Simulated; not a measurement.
# Ru4As4, r2SCAN: a self-consistent calculation at fixed positions

Program: an electronic-structure code (development build), plane waves with its own PAW datasets. The cell is a known structure type with other elements put in, at an estimated volume. It was generated, and needn't be a real material.

## Input

Lengths are in Å, energies in eV and positions fractional. Keys for the starting density, mixing and convergence are left out.

```yaml
crystal:
  lattice:
    - [5.716392, 0.0, 0.0]
    - [0.0, 3.641403, 0.0]
    - [0.0, 0.0, 6.10291]
  atoms:
    - { symbol: Ru, position: [0.05, 0.25, 0.21] }
    - { symbol: Ru, position: [0.45, 0.75, 0.71] }
    - { symbol: Ru, position: [0.55, 0.25, 0.29] }
    - { symbol: Ru, position: [0.95, 0.75, 0.79] }
    - { symbol: As, position: [0.21, 0.25, 0.58] }
    - { symbol: As, position: [0.29, 0.75, 0.08] }
    - { symbol: As, position: [0.71, 0.25, 0.92] }
    - { symbol: As, position: [0.79, 0.75, 0.42] }
kpoints:
  mp_grid: { grid: [3, 5, 3], shift: [0.0, 0.0, 0.5] }
magnetization:
  spin_polarized: false
scf:
  occupations: { method: fermi_dirac }
  lower_state_search: "off"
hamiltonian:
  pseudopotentials: { kind: paw }
  xc: r2scan
basis:
  ecutwfc: 500
```

## Result

- Free energy: -43022.7545 eV per cell, -5377.8443 eV per atom (its zero depends on the PAW datasets)
- Energy extrapolated to zero smearing: -43022.6582 eV per cell
- Valence electrons: 124
- k-points at the start of the run: 12
- Spin: not polarised

Electrons near each atom are the smooth valence density's integral over a sphere (radii in Å: Ru 1.40, As 1.40). The spheres may overlap, only waves up to 11 Å⁻¹ are summed, and the values aren't ionic charges.

| Atom | Electrons |
|---|---|
| Ru 1 | 15.38 |
| Ru 2 | 15.38 |
| Ru 3 | 15.38 |
| Ru 4 | 15.38 |
| As 5 | 14.46 |
| As 6 | 14.46 |
| As 7 | 14.46 |
| As 8 | 14.46 |

Long-wave Fourier components of the smooth valence density, as its integral over the cell times exp(-iG·r), in electrons:

| h k l | d, Å | Re | Im |
|---|---|---|---|
| 1 0 1 | 4.172 | 1.10 | 0.00 |
| 1 0 -1 | 4.172 | 1.10 | 0.00 |
| 0 1 1 | 3.127 | -19.1 | 0.00 |
| 0 1 -1 | 3.127 | 19.1 | 0.00 |
| 0 0 2 | 3.051 | -12.7 | 0.00 |
| 2 0 0 | 2.858 | -4.22 | 0.00 |
| 1 1 1 | 2.743 | 29.2 | 0.00 |
| 1 1 -1 | 2.743 | 29.2 | 0.00 |
| 1 -1 1 | 2.743 | -29.2 | 0.00 |
| 1 -1 -1 | 2.743 | -29.2 | 0.00 |
| 1 0 2 | 2.692 | -35.6 | 0.00 |
| 1 0 -2 | 2.692 | 35.6 | 0.00 |
| 2 0 1 | 2.588 | -10.9 | 0.00 |
| 2 0 -1 | 2.588 | 10.9 | 0.00 |

This state isn't known to be the ground state.
